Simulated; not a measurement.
# NaCs2ReO6, a composed functional: a self-consistent calculation at fixed positions

Program: an electronic-structure code (development build), plane waves with its own PAW datasets. The cell is a known structure type with other elements put in, then strained and with its atoms displaced. It was generated, and needn't be a real material.

## Input

Lengths are in Å, energies in eV and positions fractional. Keys for the starting density, mixing and convergence are left out.

```yaml
crystal:
  lattice:
    - [-0.043888, 4.436042, 4.523523]
    - [4.492431, 0.032317, 4.447318]
    - [4.508056, 4.375461, 0.016692]
  atoms:
    - { symbol: Na, position: [0.509881, 0.492272, 0.505244] }
    - { symbol: Cs, position: [0.262331, 0.243512, 0.25499] }
    - { symbol: Cs, position: [0.744477, 0.763621, 0.760272] }
    - { symbol: Re, position: [0.978654, 0.018128, 0.002698] }
    - { symbol: O, position: [0.760252, 0.229899, 0.227625] }
    - { symbol: O, position: [0.217619, 0.79773, 0.201323] }
    - { symbol: O, position: [0.23381, 0.771429, 0.762171] }
    - { symbol: O, position: [0.764055, 0.218627, 0.770122] }
    - { symbol: O, position: [0.222853, 0.220897, 0.788454] }
    - { symbol: O, position: [0.773129, 0.765775, 0.214959] }
kpoints:
  mp_grid: { grid: [4, 4, 4], shift: [0.0, 0.0, 0.5] }
magnetization:
  spin_polarized: false
scf:
  occupations: { method: methfessel_paxton, width: 0.0149 }
  lower_state_search: "off"
hamiltonian:
  pseudopotentials: { kind: paw }
  xc: { exchange: r2scan, correlation: pbe }
basis:
  ecutwfc: 500
```

## Result

- Free energy: -27146.7455 eV per cell, -2714.6745 eV per atom (its zero depends on the PAW datasets)
- Energy extrapolated to zero smearing: -27146.7455 eV per cell
- Valence electrons: 78
- k-points at the start of the run: 32
- Spin: not polarised

Electrons near each atom are the smooth valence density's integral over a sphere (radii in Å: Na 1.40, Cs 1.40, Re 1.40, O 0.95). The spheres may overlap, only waves up to 11 Å⁻¹ are summed, and the values aren't ionic charges.

| Atom | Electrons |
|---|---|
| Na 1 | 8.31 |
| Cs 2 | 6.71 |
| Cs 3 | 6.72 |
| Re 4 | 13.78 |
| O 5 | 5.57 |
| O 6 | 5.57 |
| O 7 | 5.44 |
| O 8 | 5.58 |
| O 9 | 5.53 |
| O 10 | 5.52 |

Long-wave Fourier components of the smooth valence density, as its integral over the cell times exp(-iG·r), in electrons:

| h k l | d, Å | Re | Im |
|---|---|---|---|
| 1 0 0 | 5.222 | 7.25 | 2.24 |
| 1 1 1 | 5.155 | 7.14 | 0.68 |
| 0 0 1 | 5.127 | 9.95 | 0.28 |
| 0 1 0 | 5.104 | 10.0 | -1.80 |
| 0 1 1 | 4.522 | 18.6 | -0.10 |
| 1 1 0 | 4.476 | 18.8 | 0.24 |
| 1 0 1 | 4.389 | 19.1 | 0.33 |
| 1 0 -1 | 3.202 | 13.4 | 0.90 |
| 2 1 1 | 3.167 | 12.9 | -1.63 |
| 1 2 1 | 3.160 | 12.9 | -2.42 |
| 1 -1 0 | 3.159 | 13.1 | -0.08 |
| 1 1 2 | 3.140 | 13.1 | -3.60 |
| 0 1 -1 | 3.102 | 13.7 | 0.29 |
| 1 -1 -1 | 2.737 | 2.01 | 2.42 |

This state isn't known to be the ground state.
